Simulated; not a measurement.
# CuO2Ca2Cl2, a composed functional: a self-consistent calculation at fixed positions

Program: an electronic-structure code (development build), plane waves with its own PAW datasets. The cell is strained, with displaced atoms. It was generated, and needn't be a real material.

## Input

Lengths are in Å, energies in eV and positions fractional. Keys for the starting density, mixing and convergence are left out.

```yaml
crystal:
  lattice:
    - [0.160362, 4.104, 0.086188]
    - [3.816932, 0.160362, -0.078829]
    - [2.141321, 1.965256, -7.46538]
  atoms:
    - { symbol: Cu, position: [0.932802, 0.01565, 0.020744] }
    - { symbol: O, position: [0.511923, 0.047398, 0.988884] }
    - { symbol: O, position: [0.994949, 0.49148, 0.017232] }
    - { symbol: Ca, position: [0.38679, 0.386309, 0.208543] }
    - { symbol: Ca, position: [0.618786, 0.63857, 0.815179] }
    - { symbol: Cl, position: [0.225555, 0.183016, 0.611145] }
    - { symbol: Cl, position: [0.834724, 0.793393, 0.363597] }
kpoints:
  mp_grid: { grid: [5, 5, 3], shift: [0.5, 0.0, 0.0] }
magnetization:
  spin_polarized: false
scf:
  occupations: { method: fermi_dirac }
  lower_state_search: "off"
hamiltonian:
  pseudopotentials: { kind: paw }
  xc: { exchange: r2scan, correlation: pbesol }
basis:
  ecutwfc: 500
```

## Result

- Free energy: -13609.3636 eV per cell, -1944.1948 eV per atom (its zero depends on the PAW datasets)
- Energy extrapolated to zero smearing: -13609.3470 eV per cell
- Valence electrons: 65
- k-points at the start of the run: 38
- Spin: not polarised

Electrons near each atom are the smooth valence density's integral over a sphere (radii in Å: Cu 1.40, O 0.95, Ca 1.40, Cl 1.28). The spheres may overlap, only waves up to 11 Å⁻¹ are summed, and the values aren't ionic charges.

| Atom | Electrons |
|---|---|
| Cu 1 | 19.33 |
| O 2 | 5.76 |
| O 3 | 5.75 |
| Ca 4 | 8.42 |
| Ca 5 | 8.46 |
| Cl 6 | 6.27 |
| Cl 7 | 6.30 |

Long-wave Fourier components of the smooth valence density, as its integral over the cell times exp(-iG·r), in electrons:

| h k l | d, Å | Re | Im |
|---|---|---|---|
| 0 0 1 | 7.459 | 26.1 | -3.68 |
| 1 0 0 | 3.992 | 7.66 | 6.68 |
| 1 0 1 | 3.899 | 7.54 | 4.87 |
| 0 0 2 | 3.729 | 15.3 | -2.89 |
| 0 1 1 | 3.726 | 7.23 | -2.01 |
| 0 1 0 | 3.649 | 9.33 | -2.40 |
| 1 0 -1 | 3.232 | 10.3 | 11.4 |
| 1 0 2 | 3.090 | 9.26 | 1.10 |
| 0 1 2 | 3.088 | 8.11 | -7.04 |
| 0 1 -1 | 2.960 | 12.7 | -1.91 |
| 1 1 1 | 2.908 | 22.3 | 2.19 |
| 1 1 2 | 2.710 | 7.38 | 0.80 |
| 1 1 0 | 2.709 | 0.82 | 6.11 |
| 1 -1 0 | 2.678 | 19.4 | 5.09 |

This state isn't known to be the ground state.
